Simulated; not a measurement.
# La3Mg3Au3, PBE: a self-consistent calculation at fixed positions

Program: an electronic-structure code (development build), plane waves with its own PAW datasets. The cell is a crystal's, with a point defect. It was generated, and needn't be a real material.

## Input

Lengths are in Å, energies in eV and positions fractional. Keys for the starting density, mixing and convergence are left out.

```yaml
crystal:
  lattice:
    - [7.480508, 3.3e-05, -0.083997]
    - [-3.740225, 6.825302, 0.249171]
    - [-0.045832, 0.13053, 4.342912]
  atoms:
    - { symbol: La, position: [0.577236, 0.985899, 0.009754] }
    - { symbol: Mg, position: [0.416849, 0.423474, 0.988336] }
    - { symbol: La, position: [0.981254, 0.582817, 0.991656] }
    - { symbol: Mg, position: [0.264186, 0.005364, 0.499785] }
    - { symbol: La, position: [0.772044, 0.770024, 0.520376] }
    - { symbol: Mg, position: [0.002108, 0.24102, 0.5016] }
    - { symbol: Au, position: [0.349585, 0.6795, 0.486404] }
    - { symbol: Au, position: [0.657088, 0.341168, 0.477895] }
    - { symbol: Au, position: [0.012895, 0.026496, 0.006686] }
kpoints:
  mp_grid: { grid: [3, 3, 4], shift: [0.5, 0.5, 0.5] }
magnetization:
  spin_polarized: false
scf:
  occupations: { method: fermi_dirac }
  lower_state_search: "off"
hamiltonian:
  pseudopotentials: { kind: paw }
  xc: pbe
basis:
  ecutwfc: 420
```

## Result

- Free energy: -63973.9077 eV per cell, -7108.2120 eV per atom (its zero depends on the PAW datasets)
- Energy extrapolated to zero smearing: -63973.7893 eV per cell
- Valence electrons: 120
- k-points at the start of the run: 18
- Spin: not polarised

Electrons near each atom are the smooth valence density's integral over a sphere (radii in Å: La 1.40, Mg 1.40, Au 1.40). The spheres may overlap, only waves up to 11 Å⁻¹ are summed, and the values aren't ionic charges.

| Atom | Electrons |
|---|---|
| La 1 | 8.27 |
| Mg 2 | 8.79 |
| La 3 | 8.24 |
| Mg 4 | 9.01 |
| La 5 | 8.45 |
| Mg 6 | 8.99 |
| Au 7 | 17.92 |
| Au 8 | 17.88 |
| Au 9 | 17.98 |

Long-wave Fourier components of the smooth valence density, as its integral over the cell times exp(-iG·r), in electrons:

| h k l | d, Å | Re | Im |
|---|---|---|---|
| 0 1 0 | 6.816 | 4.06 | -1.53 |
| 1 0 0 | 6.560 | 0.14 | -1.02 |
| 1 -1 0 | 6.554 | 5.63 | 0.58 |
| 0 0 1 | 4.336 | -16.6 | -2.54 |
| 1 1 0 | 3.885 | 29.1 | -8.95 |
| 1 -2 0 | 3.882 | 25.0 | 6.11 |
| 0 1 1 | 3.763 | 10.8 | -1.05 |
| 2 -1 0 | 3.740 | 27.1 | 2.34 |
| 1 -1 -1 | 3.699 | 19.5 | -0.32 |
| 1 0 1 | 3.634 | 15.3 | 1.87 |
| 1 0 -1 | 3.601 | 14.6 | -0.94 |
| 0 1 -1 | 3.562 | 12.3 | -0.83 |
| 1 -1 1 | 3.539 | 18.6 | 3.73 |
| 0 2 0 | 3.408 | 5.60 | 0.21 |

This state isn't known to be the ground state.
